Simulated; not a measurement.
# AsSc, PBEsol: a self-consistent calculation at fixed positions

Program: an electronic-structure code (development build), plane waves with its own PAW datasets. The cell is a known structure type with other elements put in, then strained and with its atoms displaced. It was generated, and needn't be a real material.

## Input

Lengths are in Å, energies in eV and positions fractional. Keys for the starting density, mixing and convergence are left out.

```yaml
crystal:
  lattice:
    - [0.005523, 2.807922, 2.714911]
    - [2.727942, 0.064237, 2.656197]
    - [2.812244, 2.83351, -0.020065]
  atoms:
    - { symbol: As, position: [0.52789, 0.514523, 0.486457] }
    - { symbol: Sc, position: [0.983053, 0.003718, 0.009869] }
kpoints:
  mp_grid: { grid: [6, 6, 6], shift: [0.0, 0.0, 0.0] }
magnetization:
  spin_polarized: false
scf:
  occupations: { method: fermi_dirac, width: 0.0555 }
  lower_state_search: "off"
hamiltonian:
  pseudopotentials: { kind: paw }
  xc: pbesol
basis:
  ecutwfc: 420
```

## Result

- Free energy: -6927.0943 eV per cell, -3463.5472 eV per atom (its zero depends on the PAW datasets)
- Energy extrapolated to zero smearing: -6927.0930 eV per cell
- Valence electrons: 26
- k-points at the start of the run: 112
- Spin: not polarised

Electrons near each atom are the smooth valence density's integral over a sphere (radii in Å: As 1.40, Sc 1.40). The spheres may overlap, only waves up to 11 Å⁻¹ are summed, and the values aren't ionic charges.

| Atom | Electrons |
|---|---|
| As 1 | 14.27 |
| Sc 2 | 9.56 |

Long-wave Fourier components of the smooth valence density, as its integral over the cell times exp(-iG·r), in electrons:

| h k l | d, Å | Re | Im |
|---|---|---|---|
| 0 0 1 | 3.224 | -3.91 | -1.33 |
| 1 1 1 | 3.192 | -3.75 | 2.06 |
| 1 0 0 | 3.187 | -3.79 | 2.56 |
| 0 1 0 | 3.095 | -3.82 | 0.80 |
| 1 0 1 | 2.787 | 15.5 | -0.60 |
| 0 1 1 | 2.765 | 15.4 | -0.56 |
| 1 1 0 | 2.695 | 14.6 | -2.00 |
| 1 1 2 | 1.996 | 11.1 | -0.85 |
| 1 0 -1 | 1.959 | 10.6 | -1.14 |
| 2 1 1 | 1.952 | 10.4 | -1.93 |
| 1 -1 0 | 1.932 | 10.7 | -0.07 |
| 0 1 -1 | 1.923 | 10.6 | -1.05 |
| 1 2 1 | 1.902 | 10.3 | -1.83 |
| 2 1 2 | 1.692 | -2.54 | 1.79 |

This state isn't known to be the ground state.
